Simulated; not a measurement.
# CsCrAs2S7, a composed functional: a self-consistent calculation at fixed positions

Program: an electronic-structure code (development build), plane waves with its own PAW datasets. The cell is a known structure type with other elements put in, then strained and with its atoms displaced. It was generated, and needn't be a real material.

## Input

Lengths are in Å, energies in eV and positions fractional. Keys for the starting density, mixing and convergence are left out.

```yaml
crystal:
  lattice:
    - [4.346303, 4.934918, -0.005498]
    - [4.353463, -4.941358, -0.042967]
    - [0.938991, -0.026932, -6.740692]
  atoms:
    - { symbol: Cs, position: [0.887821, 0.116153, 0.999388] }
    - { symbol: Cr, position: [0.471983, 0.509141, 0.501986] }
    - { symbol: As, position: [0.954459, 0.665911, 0.581118] }
    - { symbol: As, position: [0.352941, 0.055085, 0.414025] }
    - { symbol: S, position: [0.665851, 0.643637, 0.775993] }
    - { symbol: S, position: [0.352669, 0.347009, 0.237383] }
    - { symbol: S, position: [0.830659, 0.512534, 0.340749] }
    - { symbol: S, position: [0.4663, 0.138421, 0.664863] }
    - { symbol: S, position: [0.182643, 0.546753, 0.713444] }
    - { symbol: S, position: [0.467503, 0.831653, 0.284127] }
    - { symbol: S, position: [0.018954, 0.998352, 0.508534] }
kpoints:
  mp_grid: { grid: [3, 3, 3], shift: [0.5, 0.0, 0.0] }
magnetization:
  spin_polarized: false
scf:
  occupations: { method: methfessel_paxton, width: 0.1696 }
  lower_state_search: "off"
hamiltonian:
  pseudopotentials: { kind: paw }
  xc: { exchange: { pbe: 0.27, b88: 0.73 }, correlation: lyp }
basis:
  ecutwfc: 420
```

## Result

- Free energy: -25135.1113 eV per cell, -2285.0101 eV per atom (its zero depends on the PAW datasets)
- Energy extrapolated to zero smearing: -25135.1018 eV per cell
- Valence electrons: 95
- k-points at the start of the run: 14
- Spin: not polarised

Electrons near each atom are the smooth valence density's integral over a sphere (radii in Å: Cs 1.40, Cr 1.40, As 1.40, S 1.32). The spheres may overlap, only waves up to 11 Å⁻¹ are summed, and the values aren't ionic charges.

| Atom | Electrons |
|---|---|
| Cs 1 | 6.68 |
| Cr 2 | 13.34 |
| As 3 | 14.84 |
| As 4 | 15.11 |
| S 5 | 5.32 |
| S 6 | 5.40 |
| S 7 | 5.34 |
| S 8 | 5.51 |
| S 9 | 5.58 |
| S 10 | 5.59 |
| S 11 | 5.50 |

Long-wave Fourier components of the smooth valence density, as its integral over the cell times exp(-iG·r), in electrons:

| h k l | d, Å | Re | Im |
|---|---|---|---|
| 0 0 1 | 6.735 | -40.6 | 0.16 |
| 0 1 0 | 6.491 | -6.77 | 5.48 |
| 1 0 0 | 6.489 | -8.40 | -7.17 |
| 0 1 1 | 4.963 | -0.95 | -18.8 |
| 1 -1 0 | 4.938 | 8.91 | -18.3 |
| 1 0 1 | 4.934 | 1.58 | 22.2 |
| 1 0 -1 | 4.449 | 14.9 | 0.66 |
| 0 1 -1 | 4.430 | 15.7 | -0.09 |
| 1 1 0 | 4.305 | -8.52 | 1.72 |
| 1 -1 -1 | 3.997 | -4.76 | 23.5 |
| 1 -1 1 | 3.968 | -4.40 | 24.3 |
| 1 1 1 | 3.889 | -3.35 | -1.49 |
| 1 1 -1 | 3.412 | 17.8 | -3.07 |
| 0 0 2 | 3.368 | 12.8 | 0.27 |

This state isn't known to be the ground state.
